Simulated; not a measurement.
# SbO4H4, B3LYP: a self-consistent calculation at fixed positions

Program: an electronic-structure code (development build), plane waves with its own PAW datasets. The system is an isolated atom, molecule or cluster in a periodic box.

## Input

Lengths are in Å, energies in eV and positions fractional. Keys for the starting density, mixing and convergence are left out.

```yaml
crystal:
  lattice:
    - [12.222289, 0.0, 0.0]
    - [0.0, 12.90167, 0.0]
    - [0.0, 0.0, 12.831165]
  atoms:
    - { symbol: Sb, position: [0.488655373, 0.490957742, 0.516746174] }
    - { symbol: O, position: [0.393479087, 0.591153483, 0.610600752] }
    - { symbol: H, position: [0.437218872, 0.651922784, 0.627441758] }
    - { symbol: O, position: [0.388009462, 0.462485874, 0.386412837] }
    - { symbol: H, position: [0.367425247, 0.520681024, 0.349989852] }
    - { symbol: O, position: [0.532253752, 0.348077216, 0.59579686] }
    - { symbol: H, position: [0.577058493, 0.369854923, 0.650010148] }
    - { symbol: O, position: [0.630084105, 0.56267115, 0.462014854] }
    - { symbol: H, position: [0.632574753, 0.63208436, 0.501241847] }
kpoints:
  mp_grid: { grid: [1, 1, 1], shift: [0, 0, 0] }
magnetization:
  spin_polarized: true
scf:
  occupations: { method: fermi_dirac }
hamiltonian:
  pseudopotentials: { kind: paw }
  xc: b3lyp
basis:
  ecutwfc: 420
```

## Result

- Free energy: -8837.4474 eV per cell, -981.9386 eV per atom (its zero depends on the PAW datasets)
- Energy extrapolated to zero smearing: -8837.4473 eV per cell
- Valence electrons: 43
- k-points at the start of the run: 1
- Spin: collinear
- Total spin moment of the cell: about 1.0 μB

Electrons near each atom are the smooth valence density's integral over a sphere (radii in Å: Sb 1.40, O 0.95, H 0.66). The spheres may overlap, only waves up to 11 Å⁻¹ are summed, and the values aren't ionic charges. The spin moments are the program's own, from other spheres that don't overlap.

| Atom | Electrons | Spin moment, μB |
|---|---|---|
| Sb 1 | 12.99 | 0.09 |
| O 2 | 5.77 | 0.07 |
| H 3 | 1.04 | 0.00 |
| O 4 | 5.82 | 0.07 |
| H 5 | 1.18 | 0.00 |
| O 6 | 5.78 | 0.11 |
| H 7 | 1.16 | 0.00 |
| O 8 | 5.72 | 0.07 |
| H 9 | 0.91 | 0.00 |

Long-wave Fourier components of the smooth valence density, as its integral over the cell times exp(-iG·r), in electrons:

| h k l | d, Å | Re | Im |
|---|---|---|---|
| 0 1 0 | 12.902 | -36.8 | -0.88 |
| 0 0 1 | 12.831 | -36.7 | 3.97 |
| 1 0 0 | 12.222 | -36.1 | -3.06 |
| 0 1 1 | 9.098 | 32.2 | -1.16 |
| 0 1 -1 | 9.098 | 31.2 | 2.04 |
| 1 1 0 | 8.873 | 31.3 | 5.33 |
| 1 -1 0 | 8.873 | 30.3 | 1.21 |
| 1 0 1 | 8.850 | 30.9 | -3.15 |
| 1 0 -1 | 8.850 | 31.2 | 5.71 |
| 1 1 1 | 7.298 | -27.4 | 2.32 |
| 1 1 -1 | 7.298 | -26.1 | -8.54 |
| 1 -1 1 | 7.298 | -25.6 | -1.01 |
| 1 -1 -1 | 7.298 | -27.9 | 0.88 |
| 0 2 0 | 6.451 | 22.7 | -0.80 |

This state isn't known to be the ground state.
